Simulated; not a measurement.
# Sr2Cr2O8, r2SCAN: a self-consistent calculation at fixed positions

Program: an electronic-structure code (development build), plane waves with its own PAW datasets. The cell is strained, with displaced atoms. It was generated, and needn't be a real material.

## Input

Lengths are in Å, energies in eV and positions fractional. Keys for the starting density, mixing and convergence are left out.

```yaml
crystal:
  lattice:
    - [0.016299, 5.077972, 0.044915]
    - [5.014967, 0.016299, 0.114803]
    - [2.378839, 2.493618, -6.075329]
  atoms:
    - { symbol: Sr, position: [0.831474, 0.641476, 0.763176] }
    - { symbol: Sr, position: [0.103989, 0.38507, 0.26875] }
    - { symbol: Cr, position: [0.387403, 0.135539, 0.706583] }
    - { symbol: Cr, position: [0.647849, 0.871655, 0.243164] }
    - { symbol: O, position: [0.185007, 0.277268, 0.92205] }
    - { symbol: O, position: [0.79119, 0.92558, 0.406775] }
    - { symbol: O, position: [0.4669, 0.803759, 0.891529] }
    - { symbol: O, position: [0.321456, 0.677291, 0.426412] }
    - { symbol: O, position: [0.856434, 0.720638, 0.076211] }
    - { symbol: O, position: [0.208986, 0.088863, 0.568407] }
    - { symbol: O, position: [0.534438, 0.168518, 0.094595] }
    - { symbol: O, position: [0.735171, 0.363538, 0.602331] }
kpoints:
  mp_grid: { grid: [4, 4, 3], shift: [0.5, 0.0, 0.0] }
magnetization:
  spin_polarized: false
scf:
  occupations: { method: fermi_dirac }
  lower_state_search: "off"
hamiltonian:
  pseudopotentials: { kind: paw }
  xc: r2scan
basis:
  ecutwfc: 500
```

## Result

- Free energy: -18428.8438 eV per cell, -1535.7370 eV per atom (its zero depends on the PAW datasets)
- Energy extrapolated to zero smearing: -18428.8429 eV per cell
- Valence electrons: 96
- k-points at the start of the run: 24
- Spin: not polarised

Electrons near each atom are the smooth valence density's integral over a sphere (radii in Å: Sr 1.40, Cr 1.40, O 0.95). The spheres may overlap, only waves up to 11 Å⁻¹ are summed, and the values aren't ionic charges.

| Atom | Electrons |
|---|---|
| Sr 1 | 8.38 |
| Sr 2 | 8.15 |
| Cr 3 | 14.94 |
| Cr 4 | 16.07 |
| O 5 | 5.52 |
| O 6 | 5.75 |
| O 7 | 5.64 |
| O 8 | 5.63 |
| O 9 | 5.75 |
| O 10 | 5.77 |
| O 11 | 5.62 |
| O 12 | 5.65 |

Long-wave Fourier components of the smooth valence density, as its integral over the cell times exp(-iG·r), in electrons:

| h k l | d, Å | Re | Im |
|---|---|---|---|
| 0 0 1 | 6.150 | -3.34 | 0.19 |
| 1 0 0 | 4.722 | -11.7 | 3.45 |
| 0 1 0 | 4.715 | 11.7 | 1.22 |
| 1 0 1 | 4.665 | 9.34 | -0.68 |
| 0 1 1 | 4.569 | 10.1 | 1.10 |
| 1 1 1 | 3.577 | 1.28 | 4.07 |
| 1 -1 0 | 3.556 | 4.32 | 0.31 |
| 0 1 -1 | 3.245 | -14.2 | 4.47 |
| 1 0 -1 | 3.217 | -12.2 | 5.74 |
| 1 0 2 | 3.163 | 11.5 | -2.66 |
| 1 1 0 | 3.153 | -32.9 | -0.35 |
| 0 1 2 | 3.105 | -16.6 | -4.60 |
| 1 -1 1 | 3.105 | 28.5 | 1.48 |
| 0 0 2 | 3.075 | -10.2 | -3.31 |

This state isn't known to be the ground state.
